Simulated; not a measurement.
# Ti10O10Fe, r2SCAN: a self-consistent calculation at fixed positions

Program: an electronic-structure code (development build), plane waves with its own PAW datasets. The cell is a crystal's, with a point defect. It was generated, and needn't be a real material.

## Input

Lengths are in Å, energies in eV and positions fractional. Keys for the starting density, mixing and convergence are left out.

```yaml
crystal:
  lattice:
    - [-4.518763, -4.596897, 2.220606]
    - [5.932726, -0.113506, 4.165089]
    - [-1.424621, 4.471224, 1.959548]
  atoms:
    - { symbol: Ti, position: [0.750951, 0.247914, 0.743335] }
    - { symbol: Ti, position: [0.243954, 0.751712, 0.244429] }
    - { symbol: Ti, position: [0.248786, 0.414554, 0.921282] }
    - { symbol: Ti, position: [0.759511, 0.911619, 0.421348] }
    - { symbol: Ti, position: [0.247677, 0.085493, 0.571019] }
    - { symbol: Ti, position: [0.75188, 0.583689, 0.083165] }
    - { symbol: Ti, position: [0.491125, 0.167153, 0.18007] }
    - { symbol: Ti, position: [0.989563, 0.664134, 0.673306] }
    - { symbol: Ti, position: [0.001532, 0.339314, 0.329741] }
    - { symbol: Ti, position: [0.504987, 0.839033, 0.820625] }
    - { symbol: O, position: [0.748781, 0.071988, 0.10905] }
    - { symbol: O, position: [0.246635, 0.570572, 0.615216] }
    - { symbol: O, position: [0.752195, 0.426247, 0.384756] }
    - { symbol: O, position: [0.249293, 0.93045, 0.889754] }
    - { symbol: O, position: [0.5138, 0.319121, 0.839167] }
    - { symbol: O, position: [0.012695, 0.831356, 0.341823] }
    - { symbol: O, position: [0.990716, 0.172413, 0.657959] }
    - { symbol: O, position: [0.502191, 0.674532, 0.166991] }
    - { symbol: O, position: [0.24497, 0.249923, 0.245617] }
    - { symbol: O, position: [0.762443, 0.75085, 0.760931] }
    - { symbol: Fe, position: [0.024721, 0.930998, 0.985551] }
kpoints:
  mp_grid: { grid: [3, 3, 4], shift: [0.5, 0.5, 0.5] }
magnetization:
  spin_polarized: false
scf:
  occupations: { method: fermi_dirac, width: 0.0144 }
  lower_state_search: "off"
hamiltonian:
  pseudopotentials: { kind: paw }
  xc: r2scan
basis:
  ecutwfc: 500
```

## Result

- Free energy: -35237.4342 eV per cell, -1677.9731 eV per atom (its zero depends on the PAW datasets)
- Energy extrapolated to zero smearing: -35237.4282 eV per cell
- Valence electrons: 196
- k-points at the start of the run: 18
- Spin: not polarised

Electrons near each atom are the smooth valence density's integral over a sphere (radii in Å: Ti 1.40, O 0.95, Fe 1.40). The spheres may overlap, only waves up to 11 Å⁻¹ are summed, and the values aren't ionic charges.

| Atom | Electrons |
|---|---|
| Ti 1 | 11.21 |
| Ti 2 | 11.25 |
| Ti 3 | 11.39 |
| Ti 4 | 11.49 |
| Ti 5 | 11.50 |
| Ti 6 | 11.51 |
| Ti 7 | 11.36 |
| Ti 8 | 11.54 |
| Ti 9 | 11.37 |
| Ti 10 | 11.23 |
| O 11 | 5.80 |
| O 12 | 5.80 |
| O 13 | 5.83 |
| O 14 | 5.94 |
| O 15 | 5.79 |
| O 16 | 5.88 |
| O 17 | 5.82 |
| O 18 | 5.77 |
| O 19 | 5.77 |
| O 20 | 5.86 |
| Fe 21 | 17.07 |

Long-wave Fourier components of the smooth valence density, as its integral over the cell times exp(-iG·r), in electrons:

| h k l | d, Å | Re | Im |
|---|---|---|---|
| 0 1 0 | 6.746 | 13.8 | 5.86 |
| 1 0 0 | 6.089 | 16.5 | -1.52 |
| 1 -1 0 | 5.667 | 3.31 | -9.99 |
| 0 0 1 | 4.837 | 12.9 | 0.57 |
| 1 0 -1 | 4.527 | -14.4 | -3.73 |
| 0 1 -1 | 4.202 | 3.72 | 4.66 |
| 1 -1 -1 | 4.047 | 11.3 | -7.34 |
| 1 1 0 | 3.870 | 1.56 | 3.95 |
| 0 1 1 | 3.706 | 0.29 | 7.44 |
| 1 -2 0 | 3.552 | 6.72 | -12.0 |
| 1 1 -1 | 3.525 | 12.8 | 3.00 |
| 1 -1 1 | 3.396 | 9.45 | -6.73 |
| 0 2 0 | 3.373 | -15.8 | 9.88 |
| 1 0 1 | 3.322 | -12.1 | -0.99 |

This state isn't known to be the ground state.
